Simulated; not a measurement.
# B4Co6PrSm, a composed functional: a self-consistent calculation at fixed positions

Program: an electronic-structure code (development build), plane waves with its own PAW datasets. The cell is a crystal's, with a point defect. It was generated, and needn't be a real material.

## Input

Lengths are in Å, energies in eV and positions fractional. Keys for the starting density, mixing and convergence are left out.

```yaml
crystal:
  lattice:
    - [2.48006, 4.44473, 0.056656]
    - [-2.392119, 4.434994, 2.984617]
    - [2.610963, -4.47927, 3.220187]
  atoms:
    - { symbol: B, position: [0.342223, 0.673974, 0.336205] }
    - { symbol: B, position: [0.335694, 0.168876, 0.831916] }
    - { symbol: B, position: [0.668797, 0.838545, 0.170903] }
    - { symbol: B, position: [0.668707, 0.337064, 0.667795] }
    - { symbol: Co, position: [0.507521, 0.496793, 0.004221] }
    - { symbol: Co, position: [0.504762, 0.008301, 0.503184] }
    - { symbol: Co, position: [0.512828, 0.24589, 0.261387] }
    - { symbol: Co, position: [0.495998, 0.751319, 0.756945] }
    - { symbol: Co, position: [0.998713, 0.50889, 0.004991] }
    - { symbol: Co, position: [0.993863, 0.99683, 0.493723] }
    - { symbol: Pr, position: [0.001103, 0.999122, 0.004356] }
    - { symbol: Sm, position: [0.998018, 0.499218, 0.500589] }
kpoints:
  mp_grid: { grid: [4, 4, 4], shift: [0.0, 0.5, 0.0] }
magnetization:
  spin_polarized: false
scf:
  occupations: { method: fermi_dirac, width: 0.0133 }
  lower_state_search: "off"
hamiltonian:
  pseudopotentials: { kind: paw }
  xc:
    exchange: { pbe: { weight: 1.0, kappa: 0.571, mu: 0.1645 } }
    correlation: pbesol
basis:
  ecutwfc: 420
```

## Result

- Free energy: -46331.5673 eV per cell, -3860.9639 eV per atom (its zero depends on the PAW datasets)
- Energy extrapolated to zero smearing: -46331.5483 eV per cell
- Valence electrons: 143
- k-points at the start of the run: 32
- Spin: not polarised

Electrons near each atom are the smooth valence density's integral over a sphere (radii in Å: B 1.15, Co 1.39, Pr 1.40, Sm 1.40). The spheres may overlap, only waves up to 11 Å⁻¹ are summed, and the values aren't ionic charges.

| Atom | Electrons |
|---|---|
| B 1 | 2.88 |
| B 2 | 2.86 |
| B 3 | 2.99 |
| B 4 | 2.93 |
| Co 5 | 17.23 |
| Co 6 | 17.26 |
| Co 7 | 17.30 |
| Co 8 | 17.27 |
| Co 9 | 17.24 |
| Co 10 | 17.31 |
| Pr 11 | 10.61 |
| Sm 12 | 13.89 |

Long-wave Fourier components of the smooth valence density, as its integral over the cell times exp(-iG·r), in electrons:

| h k l | d, Å | Re | Im |
|---|---|---|---|
| 0 0 1 | 5.215 | -3.65 | -1.37 |
| 0 1 0 | 4.890 | -2.52 | 0.07 |
| 1 1 -1 | 4.451 | -13.2 | -1.45 |
| 0 1 -1 | 4.349 | -13.4 | 2.85 |
| 1 0 0 | 4.333 | -13.3 | 2.82 |
| 1 1 0 | 3.978 | -2.09 | 1.95 |
| 1 0 -1 | 3.885 | -4.25 | 0.61 |
| 0 1 1 | 3.096 | -56.2 | 2.26 |
| 1 1 -2 | 2.997 | -3.27 | 0.52 |
| 1 0 1 | 2.965 | -1.23 | -1.36 |
| 1 2 -1 | 2.907 | -3.14 | -3.05 |
| 1 -1 0 | 2.807 | -4.76 | -1.70 |
| 0 1 -2 | 2.697 | -4.09 | -1.76 |
| 0 0 2 | 2.608 | 33.0 | 1.54 |

This state isn't known to be the ground state.
